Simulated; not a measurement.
# Ni2F4, r2SCAN: a self-consistent calculation at fixed positions

Program: an electronic-structure code (development build), plane waves with its own PAW datasets. The cell is a known structure type with other elements put in, at an estimated volume. It was generated, and needn't be a real material.

## Input

Lengths are in Å, energies in eV and positions fractional. Keys for the starting density, mixing and convergence are left out.

```yaml
crystal:
  lattice:
    - [4.66950584, 0.0, 0.0]
    - [0.0, 4.66950584, 0.0]
    - [0.0, 0.0, 3.06950749]
  atoms:
    - { symbol: Ni, position: [0.0, 0.0, 0.0], spin: 2.0 }
    - { symbol: Ni, position: [0.5, 0.5, 0.5], spin: -2.0 }
    - { symbol: F, position: [0.304, 0.304, 0.0] }
    - { symbol: F, position: [0.696, 0.696, 0.0] }
    - { symbol: F, position: [0.804, 0.196, 0.5] }
    - { symbol: F, position: [0.196, 0.804, 0.5] }
kpoints:
  mp_grid: { grid: [4, 4, 6], shift: [0.0, 0.0, 0.0] }
magnetization:
  spin_polarized: true
scf:
  occupations: { method: gaussian, width: 0.0161 }
hamiltonian:
  pseudopotentials: { kind: paw }
  xc: r2scan
basis:
  ecutwfc: 500
```

## Result

- Free energy: -14931.5342 eV per cell, -2488.5890 eV per atom (its zero depends on the PAW datasets)
- Energy extrapolated to zero smearing: -14931.5342 eV per cell
- Valence electrons: 64
- k-points at the start of the run: 28
- Spin: collinear
- Total spin moment of the cell: about 0.0 μB

Electrons near each atom are the smooth valence density's integral over a sphere (radii in Å: Ni 1.38, F 0.96). The spheres may overlap, only waves up to 11 Å⁻¹ are summed, and the values aren't ionic charges. The spin moments are the program's own, from other spheres that don't overlap.

| Atom | Electrons | Spin moment, μB |
|---|---|---|
| Ni 1 | 17.53 | 1.71 |
| Ni 2 | 17.53 | -1.71 |
| F 3 | 6.76 | -0.04 |
| F 4 | 6.76 | -0.04 |
| F 5 | 6.76 | 0.04 |
| F 6 | 6.76 | 0.04 |

Long-wave Fourier components of the smooth valence density, as its integral over the cell times exp(-iG·r), in electrons:

| h k l | d, Å | Re | Im |
|---|---|---|---|
| 1 1 0 | 3.302 | 30.4 | 0.00 |
| 1 -1 0 | 3.302 | 30.4 | 0.00 |
| 0 1 1 | 2.565 | 18.2 | 0.00 |
| 0 1 -1 | 2.565 | 18.2 | 0.00 |
| 1 0 1 | 2.565 | 18.2 | 0.00 |
| 1 0 -1 | 2.565 | 18.2 | 0.00 |
| 0 2 0 | 2.335 | 9.10 | 0.00 |
| 2 0 0 | 2.335 | 9.10 | 0.00 |
| 1 1 1 | 2.248 | -16.0 | 0.00 |
| 1 1 -1 | 2.248 | -16.0 | 0.00 |
| 1 -1 1 | 2.248 | 16.0 | 0.00 |
| 1 -1 -1 | 2.248 | 16.0 | 0.00 |
| 1 2 0 | 2.088 | 9.92 | 0.00 |
| 1 -2 0 | 2.088 | -9.92 | 0.00 |

This state isn't known to be the ground state.
